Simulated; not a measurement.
# ZrAs2Ni2O8, LDA: a self-consistent calculation at fixed positions

Program: an electronic-structure code (development build), plane waves with its own PAW datasets. The cell is a known structure type with other elements put in, then strained and with its atoms displaced. It was generated, and needn't be a real material.

## Input

Lengths are in Å, energies in eV and positions fractional. Keys for the starting density, mixing and convergence are left out.

```yaml
crystal:
  lattice:
    - [4.893944, 0.024533, -0.042772]
    - [-2.425726, 4.105958, -0.100041]
    - [-2.507962, 1.137327, 7.597447]
  atoms:
    - { symbol: Zr, position: [0.009893, 0.990578, 0.011586] }
    - { symbol: As, position: [0.44222, 0.550797, 0.289164] }
    - { symbol: As, position: [0.591248, 0.443234, 0.716703] }
    - { symbol: Ni, position: [0.160086, 0.807223, 0.505528] }
    - { symbol: Ni, position: [0.817079, 0.148982, 0.498301] }
    - { symbol: O, position: [0.362569, 0.6618, 0.054793] }
    - { symbol: O, position: [0.652301, 0.386208, 0.943496] }
    - { symbol: O, position: [0.433305, 0.21168, 0.34026] }
    - { symbol: O, position: [0.784501, 0.869017, 0.339462] }
    - { symbol: O, position: [0.100739, 0.566694, 0.342642] }
    - { symbol: O, position: [0.558731, 0.7565, 0.677515] }
    - { symbol: O, position: [0.233036, 0.144985, 0.648674] }
    - { symbol: O, position: [0.900032, 0.470889, 0.650096] }
kpoints:
  mp_grid: { grid: [5, 5, 3], shift: [0.5, 0.0, 0.0] }
magnetization:
  spin_polarized: false
scf:
  occupations: { method: fermi_dirac }
  lower_state_search: "off"
hamiltonian:
  pseudopotentials: { kind: paw }
  xc: lda
basis:
  ecutwfc: 420
```

## Result

- Free energy: -29602.8880 eV per cell, -2277.1452 eV per atom (its zero depends on the PAW datasets)
- Energy extrapolated to zero smearing: -29602.6746 eV per cell
- Valence electrons: 126
- k-points at the start of the run: 38
- Spin: not polarised

Electrons near each atom are the smooth valence density's integral over a sphere (radii in Å: Zr 1.40, As 1.40, Ni 1.38, O 0.95). The spheres may overlap, only waves up to 11 Å⁻¹ are summed, and the values aren't ionic charges.

| Atom | Electrons |
|---|---|
| Zr 1 | 9.47 |
| As 2 | 17.02 |
| As 3 | 17.72 |
| Ni 4 | 18.44 |
| Ni 5 | 17.96 |
| O 6 | 5.58 |
| O 7 | 5.65 |
| O 8 | 5.94 |
| O 9 | 5.86 |
| O 10 | 5.65 |
| O 11 | 5.98 |
| O 12 | 5.84 |
| O 13 | 5.80 |

Long-wave Fourier components of the smooth valence density, as its integral over the cell times exp(-iG·r), in electrons:

| h k l | d, Å | Re | Im |
|---|---|---|---|
| 0 0 1 | 7.606 | -37.8 | -0.23 |
| 1 0 0 | 4.119 | -4.35 | 2.67 |
| 1 -1 -1 | 4.108 | -0.58 | 0.80 |
| 0 1 0 | 4.090 | -8.06 | 4.06 |
| 1 0 -1 | 4.019 | 3.12 | -0.72 |
| 1 -1 0 | 3.951 | 6.03 | -3.32 |
| 0 0 2 | 3.803 | 12.1 | -0.85 |
| 0 1 1 | 3.799 | 2.09 | -2.58 |
| 0 1 -1 | 3.433 | -16.1 | 1.76 |
| 1 -1 -2 | 3.352 | -23.3 | 0.56 |
| 1 0 1 | 3.323 | -20.3 | -1.08 |
| 1 0 -2 | 3.171 | 34.4 | 0.62 |
| 1 -1 1 | 3.109 | 31.6 | -1.67 |
| 0 1 2 | 2.970 | 32.1 | 0.41 |

This state isn't known to be the ground state.
